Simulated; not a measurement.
# SiF4CuCoP2O7, PBE: a self-consistent calculation at fixed positions

Program: an electronic-structure code (development build), plane waves with its own PAW datasets. The cell is a stack of two films. It was generated, and needn't be a real material.

## Input

Lengths are in Å, energies in eV and positions fractional. Keys for the starting density, mixing and convergence are left out.

```yaml
crystal:
  lattice:
    - [4.850485, -0.027191, -0.027982]
    - [1.333902, -4.708886, 0.002623]
    - [-0.049536, -0.018706, 8.815748]
  atoms:
    - { symbol: Si, position: [0.643855, 0.503197, 0.310765] }
    - { symbol: F, position: [0.606861, 0.871218, 0.31595] }
    - { symbol: F, position: [0.794359, 0.342713, 0.176942] }
    - { symbol: F, position: [0.294773, 0.503611, 0.311147] }
    - { symbol: F, position: [0.269635, 0.840673, 0.06138] }
    - { symbol: Cu, position: [0.916789, 0.858199, 0.481292] }
    - { symbol: Co, position: [0.326132, 0.245867, 0.488575] }
    - { symbol: P, position: [0.927683, 0.228686, 0.805323] }
    - { symbol: P, position: [0.495915, 0.680087, 0.710291] }
    - { symbol: O, position: [0.043091, 0.146826, 0.629231] }
    - { symbol: O, position: [0.800124, 0.061684, 0.907259] }
    - { symbol: O, position: [0.131197, 0.365685, 0.917811] }
    - { symbol: O, position: [0.641229, 0.400202, 0.759971] }
    - { symbol: O, position: [0.375715, 0.81158, 0.891197] }
    - { symbol: O, position: [0.299545, 0.562731, 0.617256] }
    - { symbol: O, position: [0.577225, 0.904023, 0.611283] }
kpoints:
  mp_grid: { grid: [4, 4, 2], shift: [0.5, 0.0, 0.5] }
magnetization:
  spin_polarized: false
scf:
  occupations: { method: fermi_dirac }
  lower_state_search: "off"
hamiltonian:
  pseudopotentials: { kind: paw }
  xc: pbe
basis:
  ecutwfc: 420
```

## Result

- Free energy: -21089.3858 eV per cell, -1318.0866 eV per atom (its zero depends on the PAW datasets)
- Energy extrapolated to zero smearing: -21089.1747 eV per cell
- Valence electrons: 120
- k-points at the start of the run: 16
- Spin: not polarised

Electrons near each atom are the smooth valence density's integral over a sphere (radii in Å: Si 1.40, F 0.96, Cu 1.40, Co 1.39, P 1.39, O 0.95). The spheres may overlap, only waves up to 11 Å⁻¹ are summed, and the values aren't ionic charges.

| Atom | Electrons |
|---|---|
| Si 1 | 6.12 |
| F 2 | 6.73 |
| F 3 | 6.82 |
| F 4 | 6.78 |
| F 5 | 6.52 |
| Cu 6 | 18.44 |
| Co 7 | 16.70 |
| P 8 | 9.43 |
| P 9 | 9.78 |
| O 10 | 5.77 |
| O 11 | 5.82 |
| O 12 | 5.55 |
| O 13 | 6.35 |
| O 14 | 5.55 |
| O 15 | 5.97 |
| O 16 | 5.88 |

Long-wave Fourier components of the smooth valence density, as its integral over the cell times exp(-iG·r), in electrons:

| h k l | d, Å | Re | Im |
|---|---|---|---|
| 0 0 1 | 8.815 | -28.8 | 8.11 |
| 0 1 0 | 4.701 | 7.69 | -0.75 |
| 1 0 0 | 4.659 | -2.49 | -6.46 |
| 0 0 2 | 4.408 | 18.5 | 6.73 |
| 0 1 1 | 4.156 | -1.83 | 1.50 |
| 0 1 -1 | 4.141 | -11.6 | -4.68 |
| 1 0 -1 | 4.140 | -2.00 | 2.11 |
| 1 0 1 | 4.099 | 1.34 | 3.92 |
| 1 1 0 | 3.894 | 2.88 | 9.52 |
| 1 1 -1 | 3.571 | 10.2 | -33.4 |
| 1 1 1 | 3.554 | 23.8 | -21.5 |
| 0 1 2 | 3.223 | 19.3 | 5.19 |
| 1 0 -2 | 3.221 | 15.4 | -14.9 |
| 0 1 -2 | 3.208 | 21.2 | 2.26 |

This state isn't known to be the ground state.
